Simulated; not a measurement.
# Mg2K4H8, r2SCAN: a self-consistent calculation at fixed positions

Program: an electronic-structure code (development build), plane waves with its own PAW datasets. The cell is a slab in vacuum. It was generated, and needn't be a real material.

## Input

Lengths are in Å, energies in eV and positions fractional. Keys for the starting density, mixing and convergence are left out.

```yaml
crystal:
  lattice:
    - [4.01125, 0.0, 0.0]
    - [-0.010363, -4.014458, 0.0]
    - [0.0, 0.0, 26.294379]
  atoms:
    - { symbol: Mg, position: [0.573712, 0.427997, 0.218922] }
    - { symbol: Mg, position: [0.075488, 0.929544, 0.477078] }
    - { symbol: K, position: [0.578012, 0.427449, 0.03927] }
    - { symbol: K, position: [0.079988, 0.925865, 0.296404] }
    - { symbol: K, position: [0.067815, 0.925233, 0.141808] }
    - { symbol: K, position: [0.583921, 0.434109, 0.39848] }
    - { symbol: H, position: [0.573208, 0.427727, 0.142797] }
    - { symbol: H, position: [0.074888, 0.933769, 0.403004] }
    - { symbol: H, position: [0.073981, 0.93082, 0.038438] }
    - { symbol: H, position: [0.578508, 0.433017, 0.295655] }
    - { symbol: H, position: [0.065151, 0.42877, 0.217506] }
    - { symbol: H, position: [0.570276, 0.929461, 0.475493] }
    - { symbol: H, position: [0.585221, 0.91961, 0.221506] }
    - { symbol: H, position: [0.08375, 0.434011, 0.477317] }
kpoints:
  mp_grid: { grid: [5, 5, 1], shift: [0.5, 0.0, 0.0] }
magnetization:
  spin_polarized: false
scf:
  occupations: { method: fermi_dirac }
  lower_state_search: "off"
hamiltonian:
  pseudopotentials: { kind: paw }
  xc: r2scan
basis:
  ecutwfc: 500
```

## Result

- Free energy: -10154.0641 eV per cell, -725.2903 eV per atom (its zero depends on the PAW datasets)
- Energy extrapolated to zero smearing: -10154.0641 eV per cell
- Valence electrons: 64
- k-points at the start of the run: 13
- Spin: not polarised

Electrons near each atom are the smooth valence density's integral over a sphere (radii in Å: Mg 1.40, K 1.40, H 0.66). The spheres may overlap, only waves up to 11 Å⁻¹ are summed, and the values aren't ionic charges.

| Atom | Electrons |
|---|---|
| Mg 1 | 8.98 |
| Mg 2 | 8.87 |
| K 3 | 7.82 |
| K 4 | 7.84 |
| K 5 | 7.84 |
| K 6 | 7.84 |
| H 7 | 0.65 |
| H 8 | 0.65 |
| H 9 | 0.61 |
| H 10 | 0.65 |
| H 11 | 0.67 |
| H 12 | 0.66 |
| H 13 | 0.67 |
| H 14 | 0.66 |

Long-wave Fourier components of the smooth valence density, as its integral over the cell times exp(-iG·r), in electrons:

| h k l | d, Å | Re | Im |
|---|---|---|---|
| 0 0 1 | 26.294 | -4.51 | -38.9 |
| 0 0 2 | 13.147 | 1.66 | -0.62 |
| 0 0 3 | 8.765 | -8.08 | -8.48 |
| 0 0 4 | 6.574 | 10.4 | 7.14 |
| 0 0 5 | 5.259 | 1.61 | -13.7 |
| 0 0 6 | 4.382 | 3.15 | -0.22 |
| 0 1 0 | 4.014 | -0.19 | 0.35 |
| 1 0 0 | 4.011 | 0.22 | 0.47 |
| 0 1 1 | 3.969 | -7.83 | -1.82 |
| 0 1 -1 | 3.969 | -6.80 | -5.54 |
| 1 0 1 | 3.965 | -6.01 | 5.43 |
| 1 0 -1 | 3.965 | -8.34 | 2.28 |
| 0 1 2 | 3.840 | 2.70 | 1.79 |
| 0 1 -2 | 3.840 | 3.48 | 0.80 |

This state isn't known to be the ground state.
